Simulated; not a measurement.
# S8Cu4Tm4, r2SCAN: a self-consistent calculation at fixed positions

Program: an electronic-structure code (development build), plane waves with its own PAW datasets. The cell is a known structure type with other elements put in, at an estimated volume. It was generated, and needn't be a real material.

## Input

Lengths are in Å, energies in eV and positions fractional. Keys for the starting density, mixing and convergence are left out.

```yaml
crystal:
  lattice:
    - [4.08791556, 0.0, 5.0124815]
    - [0.0, 7.12904437, 0.0]
    - [-4.52435855, 0.0, 5.0124815]
  atoms:
    - { symbol: S, position: [0.5877, 0.228, 0.9981] }
    - { symbol: S, position: [0.4123, 0.728, 0.5019] }
    - { symbol: S, position: [0.4123, 0.772, 0.0019] }
    - { symbol: S, position: [0.5877, 0.272, 0.4981] }
    - { symbol: S, position: [0.0858, 0.3822, 0.2204] }
    - { symbol: S, position: [0.9142, 0.8822, 0.2796] }
    - { symbol: S, position: [0.9142, 0.6178, 0.7796] }
    - { symbol: S, position: [0.0858, 0.1178, 0.7204] }
    - { symbol: Cu, position: [0.91, 0.1523, 0.0695] }
    - { symbol: Cu, position: [0.09, 0.6523, 0.4305] }
    - { symbol: Cu, position: [0.09, 0.8477, 0.9305] }
    - { symbol: Cu, position: [0.91, 0.3477, 0.5695] }
    - { symbol: Tm, position: [0.307, 0.0546, 0.3024] }
    - { symbol: Tm, position: [0.693, 0.5546, 0.1976] }
    - { symbol: Tm, position: [0.693, 0.9454, 0.6976] }
    - { symbol: Tm, position: [0.307, 0.4454, 0.8024] }
kpoints:
  mp_grid: { grid: [3, 3, 3], shift: [0.0, 0.0, 0.5] }
magnetization:
  spin_polarized: false
scf:
  occupations: { method: fermi_dirac }
  lower_state_search: standard
hamiltonian:
  pseudopotentials: { kind: paw }
  xc: r2scan
basis:
  ecutwfc: 500
```

## Result

- Free energy: -85481.8507 eV per cell, -5342.6157 eV per atom (its zero depends on the PAW datasets)
- Energy extrapolated to zero smearing: -85481.1702 eV per cell
- Valence electrons: 216
- k-points at the start of the run: 10
- Spin: not polarised

Electrons near each atom are the smooth valence density's integral over a sphere (radii in Å: S 1.32, Cu 1.40, Tm 1.40). The spheres may overlap, only waves up to 11 Å⁻¹ are summed, and the values aren't ionic charges.

| Atom | Electrons |
|---|---|
| S 1 | 5.42 |
| S 2 | 5.42 |
| S 3 | 5.42 |
| S 4 | 5.42 |
| S 5 | 5.44 |
| S 6 | 5.44 |
| S 7 | 5.44 |
| S 8 | 5.44 |
| Cu 9 | 18.70 |
| Cu 10 | 18.70 |
| Cu 11 | 18.70 |
| Cu 12 | 18.70 |
| Tm 13 | 20.75 |
| Tm 14 | 20.75 |
| Tm 15 | 20.75 |
| Tm 16 | 20.75 |

Long-wave Fourier components of the smooth valence density, as the integral over the cell of the density times exp(-iG·r), in electrons:

| h k l | d, Å | Re | Im |
|---|---|---|---|
| 1 0 0 | 6.393 | 31.0 | 0.00 |
| 0 1 1 | 4.872 | 11.9 | 0.00 |
| 0 1 -1 | 4.872 | 11.9 | 0.00 |
| 1 1 0 | 4.760 | 8.60 | 0.00 |
| 1 -1 0 | 4.760 | -8.60 | 0.00 |
| 1 1 1 | 4.100 | -13.7 | 0.00 |
| 1 -1 1 | 4.100 | -13.7 | 0.00 |
| 1 1 -1 | 3.683 | 76.5 | 0.00 |
| 1 -1 -1 | 3.683 | 76.5 | 0.00 |
| 0 2 0 | 3.564 | 20.1 | 0.00 |
| 0 0 2 | 3.337 | -12.7 | 0.00 |
| 2 0 0 | 3.197 | -12.7 | 0.00 |
| 1 0 2 | 3.162 | 90.2 | 0.00 |
| 0 2 1 | 3.144 | -51.1 | 0.00 |

This state isn't known to be the ground state. Spin polarisation was switched off, and a magnetic state may lie much lower.
